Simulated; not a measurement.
# CrNiGeAl, PBEsol: a self-consistent calculation at fixed positions

Program: an electronic-structure code (development build), plane waves with its own PAW datasets. The cell is a known structure type with other elements put in, at an estimated volume. It was generated, and needn't be a real material.

## Input

Lengths are in Å, energies in eV and positions fractional. Keys for the starting density, mixing and convergence are left out.

```yaml
crystal:
  lattice:
    - [3.78659263, 0.0, 0.0]
    - [0.0, 3.78659263, 0.0]
    - [0.0, 0.0, 3.78659263]
  atoms:
    - { symbol: Cr, position: [0.0, 0.0, 0.0], spin: 2.6, spin_axis: [0.2742, -0.90126, -0.33549] }
    - { symbol: Ni, position: [0.0, 0.5, 0.5], spin: 1.74, spin_axis: [-0.64586, -0.65519, 0.3919] }
    - { symbol: Ge, position: [0.5, 0.0, 0.5] }
    - { symbol: Al, position: [0.5, 0.5, 0.0] }
kpoints:
  mp_grid: { grid: [5, 5, 5], shift: [0.5, 0.5, 0.5] }
magnetization:
  noncollinear: true
  spin_orbit: false
scf:
  occupations: { method: fermi_dirac, width: 0.0396 }
hamiltonian:
  pseudopotentials: { kind: paw }
  xc: pbesol
basis:
  ecutwfc: 420
```

## Result

The moments were held by a constraint that the input above leaves out: spin_locking {"lock_directions": true}.

- Free energy: -13932.7941 eV per cell, -3483.1985 eV per atom (its zero depends on the PAW datasets)
- Energy extrapolated to zero smearing: -13932.7897 eV per cell
- Valence electrons: 49
- k-points at the start of the run: 27
- Spin: spinor wavefunctions
- Total spin moment of the cell: about (0.6, -2.0, -0.8) μB

Electrons near each atom are the smooth valence density's integral over a sphere (radii in Å: Cr 1.40, Ni 1.38, Ge 1.40, Al 1.40). The spheres may overlap, only waves up to 11 Å⁻¹ are summed, and the values aren't ionic charges. The spin moments are the program's own, under a smooth weight round each atom that overlaps its neighbours', so an atom can show some of a neighbour's spin and they needn't add up to the total.

| Atom | Electrons | Spin moment (x, y, z), μB |
|---|---|---|
| Cr 1 | 13.47 | 0.57, -1.89, -0.70 |
| Ni 2 | 17.79 | 0.01, -0.02, -0.01 |
| Ge 3 | 13.21 | -0.01, 0.02, 0.01 |
| Al 4 | 2.39 | 0.00, 0.01, 0.01 |

Long-wave Fourier components of the smooth valence density, as its integral over the cell times exp(-iG·r), in electrons:

| h k l | d, Å | Re | Im |
|---|---|---|---|
| 0 0 1 | 3.787 | -14.0 | 0.00 |
| 0 1 0 | 3.787 | 5.52 | 0.00 |
| 1 0 0 | 3.787 | 13.8 | 0.00 |
| 0 1 1 | 2.678 | 12.2 | 0.00 |
| 0 1 -1 | 2.678 | 12.2 | 0.00 |
| 1 0 1 | 2.678 | 4.59 | 0.00 |
| 1 0 -1 | 2.678 | 4.59 | 0.00 |
| 1 1 0 | 2.678 | -13.0 | 0.00 |
| 1 -1 0 | 2.678 | -13.0 | 0.00 |
| 1 1 1 | 2.186 | 26.2 | 0.00 |
| 1 1 -1 | 2.186 | 26.2 | 0.00 |
| 1 -1 1 | 2.186 | 26.2 | 0.00 |
| 1 -1 -1 | 2.186 | 26.2 | 0.00 |
| 0 0 2 | 1.893 | 22.9 | 0.00 |
